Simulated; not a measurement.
# Cs2H3Co, r2SCAN with spin-orbit coupling: a self-consistent calculation at fixed positions

Program: an electronic-structure code (development build), plane waves with its own PAW datasets. The cell is a crystal's, with a point defect. It was generated, and needn't be a real material.

## Input

Lengths are in Å, energies in eV and positions fractional. Keys for the starting density, mixing and convergence are left out.

```yaml
crystal:
  lattice:
    - [0.029374, 4.27544, -0.019223]
    - [4.298501, 0.029374, 0.004344]
    - [2.156522, 2.18522, -7.270205]
  atoms:
    - { symbol: Cs, position: [0.356085, 0.342297, 0.296816] }
    - { symbol: Cs, position: [0.639784, 0.636825, 0.720283] }
    - { symbol: H, position: [0.496533, 0.008289, 0.992081] }
    - { symbol: H, position: [0.004318, 0.512301, 0.989108] }
    - { symbol: Co, position: [0.995878, 0.987516, 0.000771] }
    - { symbol: H, position: [0.125094, 0.124636, 0.721894] }
kpoints:
  mp_grid: { grid: [5, 5, 3], shift: [0.0, 0.5, 0.5] }
magnetization:
  noncollinear: true
  spin_orbit: true
scf:
  occupations: { method: fermi_dirac }
hamiltonian:
  pseudopotentials: { kind: paw_fr }
  xc: r2scan
basis:
  ecutwfc: 500
```

## Result

- Free energy: -16522.0352 eV per cell, -2753.6725 eV per atom (its zero depends on the PAW datasets)
- Energy extrapolated to zero smearing: -16521.9521 eV per cell
- Valence electrons: 38
- k-points at the start of the run: 38
- Spin: spinor wavefunctions, with every site's spin moment under 0.01 μB

Electrons near each atom are the smooth valence density's integral over a sphere (radii in Å: Cs 1.40, H 0.66, Co 1.39). The spheres may overlap, only waves up to 11 Å⁻¹ are summed, and the values aren't ionic charges.

| Atom | Electrons |
|---|---|
| Cs 1 | 6.70 |
| Cs 2 | 6.71 |
| H 3 | 0.58 |
| H 4 | 0.58 |
| Co 5 | 16.05 |
| H 6 | 0.61 |

Long-wave Fourier components of the smooth valence density, as its integral over the cell times exp(-iG·r), in electrons:

| h k l | d, Å | Re | Im |
|---|---|---|---|
| 0 0 1 | 7.263 | 14.5 | 1.30 |
| 0 1 0 | 4.124 | 9.17 | 0.11 |
| 0 1 1 | 4.119 | 8.73 | 1.78 |
| 1 0 1 | 4.111 | 9.02 | 1.28 |
| 1 0 0 | 4.091 | 8.94 | -0.42 |
| 0 0 2 | 3.631 | 7.13 | 0.40 |
| 1 0 2 | 3.219 | 18.5 | -0.06 |
| 0 1 -1 | 3.218 | 18.5 | 1.42 |
| 0 1 2 | 3.211 | 18.3 | 0.97 |
| 1 0 -1 | 3.190 | 18.3 | 0.30 |
| 1 1 1 | 3.052 | 18.1 | 1.58 |
| 1 -1 0 | 3.010 | 17.9 | -1.09 |
| 1 1 2 | 2.819 | 9.14 | 1.83 |
| 1 1 0 | 2.809 | 9.32 | 0.51 |

A later search on this cell and these settings reached a state 200 meV per atom lower, so the state above isn't the ground state.
